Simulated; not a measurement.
# Sc3Cu3Sn3, LDA: a self-consistent calculation at fixed positions

Program: an electronic-structure code (development build), plane waves with its own PAW datasets. The cell is disordered. It was generated, and needn't be a real material.

## Input

Lengths are in Å, energies in eV and positions fractional. Keys for the starting density, mixing and convergence are left out.

```yaml
crystal:
  lattice:
    - [6.383802, 0.17624, -0.603731]
    - [-0.238391, 5.65794, 1.370024]
    - [-0.656962, 0.691298, 5.172676]
  atoms:
    - { symbol: Sc, position: [0.294525, 0.059339, 0.298146] }
    - { symbol: Sc, position: [0.627849, 0.87737, 0.085056] }
    - { symbol: Sc, position: [0.880984, 0.319745, 0.871179] }
    - { symbol: Cu, position: [0.032525, 0.788769, 0.742645] }
    - { symbol: Cu, position: [0.020109, 0.558413, 0.375897] }
    - { symbol: Cu, position: [0.233748, 0.174458, 0.735524] }
    - { symbol: Sn, position: [0.49686, 0.444739, 0.459515] }
    - { symbol: Sn, position: [0.788198, 0.168687, 0.407187] }
    - { symbol: Sn, position: [0.491205, 0.462352, 0.950649] }
kpoints:
  mp_grid: { grid: [3, 4, 4], shift: [0.0, 0.0, 0.0] }
magnetization:
  spin_polarized: false
scf:
  occupations: { method: gaussian, width: 0.0123 }
  lower_state_search: "off"
hamiltonian:
  pseudopotentials: { kind: paw }
  xc: lda
basis:
  ecutwfc: 420
```

## Result

- Free energy: -43570.5340 eV per cell, -4841.1704 eV per atom (its zero depends on the PAW datasets)
- Energy extrapolated to zero smearing: -43570.5334 eV per cell
- Valence electrons: 132
- k-points at the start of the run: 26
- Spin: not polarised

Electrons near each atom are the smooth valence density's integral over a sphere (radii in Å: Sc 1.40, Cu 1.40, Sn 1.40). The spheres may overlap, only waves up to 11 Å⁻¹ are summed, and the values aren't ionic charges.

| Atom | Electrons |
|---|---|
| Sc 1 | 9.61 |
| Sc 2 | 9.61 |
| Sc 3 | 9.74 |
| Cu 4 | 18.35 |
| Cu 5 | 18.41 |
| Cu 6 | 18.73 |
| Sn 7 | 12.75 |
| Sn 8 | 12.65 |
| Sn 9 | 12.66 |

Long-wave Fourier components of the smooth valence density, as the integral over the cell of the density times exp(-iG·r), in electrons:

| h k l | d, Å | Re | Im |
|---|---|---|---|
| 1 0 0 | 6.261 | 13.3 | -8.50 |
| 0 1 0 | 5.421 | -9.60 | -14.2 |
| 0 0 1 | 4.785 | -13.0 | 10.1 |
| 0 1 1 | 4.491 | 9.10 | 12.1 |
| 1 0 -1 | 4.270 | -30.1 | -8.37 |
| 1 1 0 | 4.194 | -2.07 | 9.39 |
| 1 -1 0 | 4.009 | 5.65 | -21.3 |
| 1 -1 -1 | 3.971 | -6.42 | -14.8 |
| 1 0 1 | 3.460 | 1.25 | 17.2 |
| 1 1 1 | 3.395 | 0.83 | -2.33 |
| 2 0 0 | 3.130 | 17.5 | -3.90 |
| 0 1 -1 | 3.074 | 3.19 | -2.79 |
| 1 1 -1 | 2.958 | -0.04 | -17.2 |
| 2 0 -1 | 2.923 | -5.37 | -0.50 |

This state isn't known to be the ground state.
